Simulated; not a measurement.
# Pd3VF, PBE with spin-orbit coupling: a self-consistent calculation at fixed positions

Program: an electronic-structure code (development build), plane waves with its own PAW datasets. The cell is a crystal's, with a point defect. It was generated, and needn't be a real material.

## Input

Lengths are in Å, energies in eV and positions fractional. Keys for the starting density, mixing and convergence are left out.

```yaml
crystal:
  lattice:
    - [0.091385, 4.214778, -0.118362]
    - [4.221058, 0.091385, -0.055696]
    - [2.212345, 2.272351, -4.209411]
  atoms:
    - { symbol: Pd, position: [0.519305, 0.458805, 0.994322] }
    - { symbol: Pd, position: [0.740036, 0.250804, 0.515755] }
    - { symbol: Pd, position: [0.221308, 0.739612, 0.51926] }
    - { symbol: V, position: [0.959898, 0.979083, 0.012385] }
    - { symbol: F, position: [0.753777, 0.82602, 0.504992] }
kpoints:
  mp_grid: { grid: [5, 5, 5], shift: [0.0, 0.5, 0.5] }
magnetization:
  noncollinear: true
  spin_orbit: true
scf:
  occupations: { method: fermi_dirac }
hamiltonian:
  pseudopotentials: { kind: paw_fr }
  xc: pbe
basis:
  ecutwfc: 420
```

## Result

- Free energy: -24640.4205 eV per cell, -4928.0841 eV per atom (its zero depends on the PAW datasets)
- Energy extrapolated to zero smearing: -24640.3085 eV per cell
- Valence electrons: 74
- k-points at the start of the run: 63
- Spin: spinor wavefunctions, with every site's spin moment under 0.01 μB

Electrons near each atom are the smooth valence density's integral over a sphere (radii in Å: Pd 1.40, V 1.40, F 0.96). The spheres may overlap, only waves up to 11 Å⁻¹ are summed, and the values aren't ionic charges.

| Atom | Electrons |
|---|---|
| Pd 1 | 17.30 |
| Pd 2 | 17.61 |
| Pd 3 | 17.35 |
| V 4 | 11.82 |
| F 5 | 6.92 |

Long-wave Fourier components of the smooth valence density, as its integral over the cell times exp(-iG·r), in electrons:

| h k l | d, Å | Re | Im |
|---|---|---|---|
| 0 0 1 | 4.116 | -9.94 | 3.01 |
| 1 0 1 | 3.834 | -5.76 | -2.87 |
| 0 1 1 | 3.792 | -5.60 | -8.51 |
| 0 1 0 | 3.716 | -1.97 | 2.79 |
| 1 0 0 | 3.664 | -2.50 | 9.81 |
| 1 1 1 | 3.043 | 0.64 | 0.90 |
| 1 -1 0 | 2.917 | 0.54 | -3.06 |
| 1 1 2 | 2.519 | 32.3 | 4.85 |
| 1 -1 1 | 2.405 | 30.3 | -5.18 |
| 1 1 0 | 2.381 | 29.8 | 8.87 |
| 1 0 2 | 2.360 | -1.42 | 5.57 |
| 1 -1 -1 | 2.356 | 29.0 | -0.81 |
| 0 1 2 | 2.327 | 0.19 | 0.76 |
| 0 1 -1 | 2.274 | -3.39 | -4.47 |

A later search on this cell and these settings reached a state 66 meV per atom lower, so the state above isn't the ground state.
